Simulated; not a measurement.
# CrF6Mg, LDA +U: a self-consistent calculation at fixed positions

Program: an electronic-structure code (development build), plane waves with its own PAW datasets. The cell is strained, with displaced atoms. It was generated, and needn't be a real material.

## Input

Lengths are in Å, energies in eV and positions fractional. Keys for the starting density, mixing and convergence are left out.

```yaml
crystal:
  lattice:
    - [5.014068, -0.067713, -0.068378]
    - [-2.565675, 4.43381, 0.07972]
    - [-0.019747, -2.888057, 4.277353]
  atoms:
    - { symbol: Cr, position: [0.008112, 0.009924, 0.017022] }
    - { symbol: F, position: [0.247114, 0.893747, 0.778685] }
    - { symbol: F, position: [0.848172, 0.102619, 0.762443] }
    - { symbol: F, position: [0.652335, 0.516912, 0.754238] }
    - { symbol: F, position: [0.749209, 0.100962, 0.233404] }
    - { symbol: F, position: [0.12748, 0.874584, 0.239456] }
    - { symbol: F, position: [0.358202, 0.503843, 0.248556] }
    - { symbol: Mg, position: [0.49792, 0.991801, 0.484118] }
kpoints:
  mp_grid: { grid: [5, 5, 4], shift: [0.5, 0.0, 0.0] }
magnetization:
  spin_polarized: true
scf:
  occupations: { method: cold, width: 0.0772 }
hamiltonian:
  pseudopotentials: { kind: paw }
  xc: lda
  hubbard:
    projectors: all-electron-ortho-atomic
    sites:
      - { species: Cr, l: d, u_eff: 2.57 }
      - { species: F, l: p, u_eff: 0.0 }
    v: [{ species: [Cr, F], l: [d, p], v: 0.25, r_cut: 2.181 }]
basis:
  ecutwfc: 420
```

## Result

- Free energy: -9991.1498 eV per cell, -1248.8937 eV per atom (its zero depends on the PAW datasets)
- Energy extrapolated to zero smearing: -9991.1498 eV per cell
- Valence electrons: 66
- k-points at the start of the run: 51
- Spin: collinear
- Total spin moment of the cell: about 2.0 μB

Electrons near each atom are the smooth valence density's integral over a sphere (radii in Å: Cr 1.40, F 0.96, Mg 1.40). The spheres may overlap, only waves up to 11 Å⁻¹ are summed, and the values aren't ionic charges. The spin moments are the program's own, from other spheres that don't overlap.

| Atom | Electrons | Spin moment, μB |
|---|---|---|
| Cr 1 | 14.87 | 1.62 |
| F 2 | 6.69 | -0.01 |
| F 3 | 6.71 | 0.00 |
| F 4 | 6.69 | -0.01 |
| F 5 | 6.73 | 0.00 |
| F 6 | 6.74 | 0.01 |
| F 7 | 6.72 | 0.01 |
| Mg 8 | 10.34 | 0.00 |

Long-wave Fourier components of the smooth valence density, as its integral over the cell times exp(-iG·r), in electrons:

| h k l | d, Å | Re | Im |
|---|---|---|---|
| 0 0 1 | 4.306 | 5.73 | -1.99 |
| 1 -1 0 | 4.213 | 2.94 | 0.74 |
| 0 1 -1 | 4.138 | 4.40 | 0.73 |
| 1 0 0 | 4.069 | 3.21 | 0.23 |
| 0 1 0 | 3.670 | 24.2 | 1.35 |
| 1 0 -1 | 3.604 | 24.8 | -0.13 |
| 1 -1 1 | 3.583 | 23.2 | -0.62 |
| 1 -1 -1 | 2.647 | 8.46 | -0.46 |
| 0 1 -2 | 2.578 | 10.4 | -1.46 |
| 1 0 1 | 2.567 | 9.32 | -0.96 |
| 1 -2 1 | 2.560 | 0.81 | -0.38 |
| 2 -1 0 | 2.506 | 1.37 | -1.18 |
| 1 1 -1 | 2.502 | 2.14 | 0.34 |
| 0 1 1 | 2.248 | 2.58 | -1.66 |

This state isn't known to be the ground state.
